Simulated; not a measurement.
# Nb2Sb4, PBE: a self-consistent calculation at fixed positions

Program: an electronic-structure code (development build), plane waves with its own PAW datasets. The cell is a known structure type with other elements put in, then strained and with its atoms displaced. It was generated, and needn't be a real material.

## Input

Lengths are in Å, energies in eV and positions fractional. Keys for the starting density, mixing and convergence are left out.

```yaml
crystal:
  lattice:
    - [6.178224, -0.005188, 0.029538]
    - [-0.005917, 7.076805, -0.028489]
    - [0.016032, -0.013559, 3.307178]
  atoms:
    - { symbol: Nb, position: [0.006834, 0.006874, 0.996088] }
    - { symbol: Nb, position: [0.503392, 0.497108, 0.500887] }
    - { symbol: Sb, position: [0.172782, 0.364174, 0.989604] }
    - { symbol: Sb, position: [0.82794, 0.649444, 0.989992] }
    - { symbol: Sb, position: [0.668144, 0.126832, 0.475067] }
    - { symbol: Sb, position: [0.330139, 0.872795, 0.521213] }
kpoints:
  mp_grid: { grid: [3, 3, 5], shift: [0.0, 0.5, 0.0] }
magnetization:
  spin_polarized: false
scf:
  occupations: { method: fermi_dirac }
  lower_state_search: "off"
hamiltonian:
  pseudopotentials: { kind: paw }
  xc: pbe
basis:
  ecutwfc: 420
```

## Result

- Free energy: -35041.5337 eV per cell, -5840.2556 eV per atom (its zero depends on the PAW datasets)
- Energy extrapolated to zero smearing: -35041.4090 eV per cell
- Valence electrons: 86
- k-points at the start of the run: 23
- Spin: not polarised

Electrons near each atom are the smooth valence density's integral over a sphere (radii in Å: Nb 1.40, Sb 1.40). The spheres may overlap, only waves up to 11 Å⁻¹ are summed, and the values aren't ionic charges.

| Atom | Electrons |
|---|---|
| Nb 1 | 11.41 |
| Nb 2 | 11.31 |
| Sb 3 | 13.24 |
| Sb 4 | 13.22 |
| Sb 5 | 13.26 |
| Sb 6 | 13.26 |

Long-wave Fourier components of the smooth valence density, as its integral over the cell times exp(-iG·r), in electrons:

| h k l | d, Å | Re | Im |
|---|---|---|---|
| 0 1 0 | 7.077 | 1.98 | 0.04 |
| 1 0 0 | 6.178 | -0.48 | -0.34 |
| 1 -1 0 | 4.658 | 6.10 | -0.09 |
| 1 1 0 | 4.650 | 3.06 | 0.22 |
| 0 2 0 | 3.538 | 11.0 | -0.02 |
| 0 0 1 | 3.307 | 0.20 | 1.24 |
| 2 0 0 | 3.089 | -5.91 | -0.94 |
| 1 -2 0 | 3.072 | -33.0 | -0.81 |
| 1 2 0 | 3.068 | 29.7 | -2.07 |
| 0 1 -1 | 3.005 | -7.97 | 1.00 |
| 0 1 1 | 2.987 | -11.6 | -0.46 |
| 1 0 1 | 2.927 | 31.9 | 0.39 |
| 1 0 -1 | 2.904 | 27.2 | -1.11 |
| 2 -1 0 | 2.833 | 20.9 | 0.80 |

This state isn't known to be the ground state.
